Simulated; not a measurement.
# Ni3PO7, r2SCAN: a self-consistent calculation at fixed positions

Program: an electronic-structure code (development build), plane waves with its own PAW datasets. The cell is a known structure type with other elements put in, at an estimated volume. It was generated, and needn't be a real material.

## Input

Lengths are in Å, energies in eV and positions fractional. Keys for the starting density, mixing and convergence are left out.

```yaml
crystal:
  lattice:
    - [3.75415328, 2.16745833, 2.13520642]
    - [-3.75415328, 2.16745833, 2.13520642]
    - [0.0, -4.33492578, 2.13520642]
  atoms:
    - { symbol: Ni, position: [0.54154, 0.15132, 0.54154] }
    - { symbol: Ni, position: [0.54154, 0.54154, 0.15132] }
    - { symbol: Ni, position: [0.15132, 0.54154, 0.54154] }
    - { symbol: P, position: [0.0, 0.0, 0.0] }
    - { symbol: O, position: [0.234, 0.234, 0.234] }
    - { symbol: O, position: [0.3898, 0.7683, 0.3898] }
    - { symbol: O, position: [0.3898, 0.3898, 0.7683] }
    - { symbol: O, position: [0.7683, 0.3898, 0.3898] }
    - { symbol: O, position: [0.8332, 0.1523, 0.8332] }
    - { symbol: O, position: [0.8332, 0.8332, 0.1523] }
    - { symbol: O, position: [0.1523, 0.8332, 0.8332] }
kpoints:
  mp_grid: { grid: [4, 4, 4], shift: [0.5, 0.5, 0.5] }
magnetization:
  spin_polarized: false
scf:
  occupations: { method: gaussian, width: 0.0336 }
  lower_state_search: "off"
hamiltonian:
  pseudopotentials: { kind: paw }
  xc: r2scan
basis:
  ecutwfc: 500
```

## Result

- Free energy: -22268.6498 eV per cell, -2024.4227 eV per atom (its zero depends on the PAW datasets)
- Energy extrapolated to zero smearing: -22268.6476 eV per cell
- Valence electrons: 101
- k-points at the start of the run: 10
- Spin: not polarised

Electrons near each atom are the smooth valence density's integral over a sphere (radii in Å: Ni 1.38, P 1.39, O 0.95). The spheres may overlap, only waves up to 11 Å⁻¹ are summed, and the values aren't ionic charges.

| Atom | Electrons |
|---|---|
| Ni 1 | 19.21 |
| Ni 2 | 19.21 |
| Ni 3 | 19.21 |
| P 4 | 11.76 |
| O 5 | 6.02 |
| O 6 | 5.78 |
| O 7 | 5.78 |
| O 8 | 5.78 |
| O 9 | 6.11 |
| O 10 | 6.11 |
| O 11 | 6.11 |

Long-wave Fourier components of the smooth valence density, as its integral over the cell times exp(-iG·r), in electrons:

| h k l | d, Å | Re | Im |
|---|---|---|---|
| 0 0 1 | 4.563 | -16.6 | -6.45 |
| 0 1 0 | 4.563 | -16.6 | -6.45 |
| 1 0 0 | 4.563 | -16.6 | -6.45 |
| 0 1 -1 | 3.754 | -2.16 | 0.00 |
| 1 0 -1 | 3.754 | -2.16 | 0.00 |
| 1 -1 0 | 3.754 | -2.16 | 0.00 |
| 1 1 -1 | 2.899 | 35.2 | -18.7 |
| 1 -1 1 | 2.899 | 35.2 | -18.7 |
| 1 -1 -1 | 2.899 | 35.2 | 18.7 |
| 1 0 1 | 2.873 | 11.4 | 18.8 |
| 1 1 0 | 2.873 | 11.4 | 18.8 |
| 0 1 1 | 2.873 | 11.4 | 18.8 |
| 0 1 -2 | 2.295 | -1.20 | -13.2 |
| 0 2 -1 | 2.295 | -1.20 | 13.2 |

This state isn't known to be the ground state.
